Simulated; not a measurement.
# Cu4Cl4Te4, a composed functional: a self-consistent calculation at fixed positions

Program: an electronic-structure code (development build), plane waves with its own PAW datasets. The cell is a known structure type with other elements put in, at an estimated volume. It was generated, and needn't be a real material.

## Input

Lengths are in Å, energies in eV and positions fractional. Keys for the starting density, mixing and convergence are left out.

```yaml
crystal:
  lattice:
    - [5.78429364, 0.0, 0.0]
    - [0.0, 14.29863221, 0.0]
    - [0.0, 0.0, 4.03477201]
  atoms:
    - { symbol: Cu, position: [0.0208, 0.3135, 0.0] }
    - { symbol: Cu, position: [0.9792, 0.6865, 0.0] }
    - { symbol: Cu, position: [0.5208, 0.1865, 0.5] }
    - { symbol: Cu, position: [0.4792, 0.8135, 0.5] }
    - { symbol: Cl, position: [0.2636, 0.428, 0.0] }
    - { symbol: Cl, position: [0.7364, 0.572, 0.0] }
    - { symbol: Cl, position: [0.7636, 0.072, 0.5] }
    - { symbol: Cl, position: [0.2364, 0.928, 0.5] }
    - { symbol: Te, position: [0.245, 0.1563, 0.0] }
    - { symbol: Te, position: [0.755, 0.8437, 0.0] }
    - { symbol: Te, position: [0.745, 0.3437, 0.5] }
    - { symbol: Te, position: [0.255, 0.6563, 0.5] }
kpoints:
  mp_grid: { grid: [3, 2, 5], shift: [0.0, 0.0, 0.0] }
magnetization:
  spin_polarized: false
scf:
  occupations: { method: fermi_dirac }
  lower_state_search: "off"
hamiltonian:
  pseudopotentials: { kind: paw }
  xc: { exchange: slater, correlation: pbe }
basis:
  ecutwfc: 420
```

## Result

- Free energy: -57268.4274 eV per cell, -4772.3689 eV per atom (its zero depends on the PAW datasets)
- Energy extrapolated to zero smearing: -57268.2464 eV per cell
- Valence electrons: 168
- k-points at the start of the run: 12
- Spin: not polarised

Electrons near each atom are the smooth valence density's integral over a sphere (radii in Å: Cu 1.40, Cl 1.28, Te 1.40). The spheres may overlap, only waves up to 11 Å⁻¹ are summed, and the values aren't ionic charges.

| Atom | Electrons |
|---|---|
| Cu 1 | 18.58 |
| Cu 2 | 18.58 |
| Cu 3 | 18.58 |
| Cu 4 | 18.58 |
| Cl 5 | 6.08 |
| Cl 6 | 6.08 |
| Cl 7 | 6.08 |
| Cl 8 | 6.08 |
| Te 9 | 13.94 |
| Te 10 | 13.94 |
| Te 11 | 13.94 |
| Te 12 | 13.94 |

Long-wave Fourier components of the smooth valence density, as its integral over the cell times exp(-iG·r), in electrons:

| h k l | d, Å | Re | Im |
|---|---|---|---|
| 0 2 0 | 7.149 | -56.6 | 0.00 |
| 1 1 0 | 5.362 | -23.9 | 0.00 |
| 1 -1 0 | 5.362 | -23.9 | 0.00 |
| 1 2 0 | 4.497 | -22.5 | 0.00 |
| 1 -2 0 | 4.497 | 22.5 | 0.00 |
| 0 1 1 | 3.883 | -16.4 | 0.00 |
| 0 1 -1 | 3.883 | -16.4 | 0.00 |
| 1 3 0 | 3.678 | 56.6 | 0.00 |
| 1 -3 0 | 3.678 | 56.6 | 0.00 |
| 0 4 0 | 3.575 | -35.4 | 0.00 |
| 1 0 1 | 3.309 | 59.7 | 0.00 |
| 1 0 -1 | 3.309 | 59.7 | 0.00 |
| 1 1 1 | 3.224 | -46.4 | 0.00 |
| 1 1 -1 | 3.224 | -46.4 | 0.00 |

This state isn't known to be the ground state.
